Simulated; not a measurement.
# SeCOH3, a composed functional: a self-consistent calculation at fixed positions

Program: an electronic-structure code (development build), plane waves with its own PAW datasets. The system is an isolated atom, molecule or cluster in a periodic box.

## Input

Lengths are in Å, energies in eV and positions fractional. Keys for the starting density, mixing and convergence are left out.

```yaml
crystal:
  lattice:
    - [12.312419, 0.0, 0.0]
    - [0.0, 10.64452, 0.0]
    - [0.0, 0.0, 10.641384]
  atoms:
    - { symbol: Se, position: [0.354015856, 0.436838133, 0.560100987], spin: 1.0 }
    - { symbol: C, position: [0.502129176, 0.48164083, 0.50497619] }
    - { symbol: O, position: [0.580696085, 0.426273455, 0.587862282] }
    - { symbol: H, position: [0.517675514, 0.452001886, 0.412137718] }
    - { symbol: H, position: [0.512992393, 0.580389054, 0.507903694] }
    - { symbol: H, position: [0.645984144, 0.419610946, 0.544563835] }
kpoints:
  mp_grid: { grid: [1, 1, 1], shift: [0.0, 0.0, 0.0] }
magnetization:
  spin_polarized: true
scf:
  occupations: { method: gaussian, width: 0.0195 }
hamiltonian:
  pseudopotentials: { kind: paw }
  xc: { exchange: slater, correlation: lyp }
basis:
  ecutwfc: 420
```

## Result

- Free energy: -6172.2209 eV per cell, -1028.7035 eV per atom (its zero depends on the PAW datasets)
- Energy extrapolated to zero smearing: -6172.2206 eV per cell
- Valence electrons: 29
- k-points at the start of the run: 1
- Spin: collinear
- Total spin moment of the cell: about 1.0 μB

Electrons near each atom are the smooth valence density's integral over a sphere (radii in Å: Se 1.40, C 1.06, O 0.95, H 0.66). The spheres may overlap, only waves up to 11 Å⁻¹ are summed, and the values aren't ionic charges. The spin moments are the program's own, from other spheres that don't overlap.

| Atom | Electrons | Spin moment, μB |
|---|---|---|
| Se 1 | 14.85 | 0.27 |
| C 2 | 4.58 | 0.00 |
| O 3 | 5.94 | 0.00 |
| H 4 | 0.90 | 0.01 |
| H 5 | 0.89 | 0.02 |
| H 6 | 1.15 | 0.00 |

Long-wave Fourier components of the smooth valence density, as its integral over the cell times exp(-iG·r), in electrons:

| h k l | d, Å | Re | Im |
|---|---|---|---|
| 1 0 0 | 12.312 | -21.0 | -8.61 |
| 0 1 0 | 10.645 | -25.8 | -9.34 |
| 0 0 1 | 10.641 | -25.7 | 8.84 |
| 1 1 0 | 8.052 | 15.7 | 14.1 |
| 1 -1 0 | 8.052 | 21.8 | 1.35 |
| 1 0 1 | 8.051 | 21.3 | 1.91 |
| 1 0 -1 | 8.051 | 15.9 | 13.9 |
| 0 1 1 | 7.526 | 26.5 | 0.39 |
| 0 1 -1 | 7.526 | 19.4 | 15.9 |
| 1 1 1 | 6.421 | -18.7 | -8.34 |
| 1 1 -1 | 6.421 | -9.02 | -16.9 |
| 1 -1 1 | 6.421 | -19.4 | 4.56 |
| 1 -1 -1 | 6.421 | -19.5 | -7.77 |
| 2 0 0 | 6.156 | 4.23 | 7.91 |

This state isn't known to be the ground state.
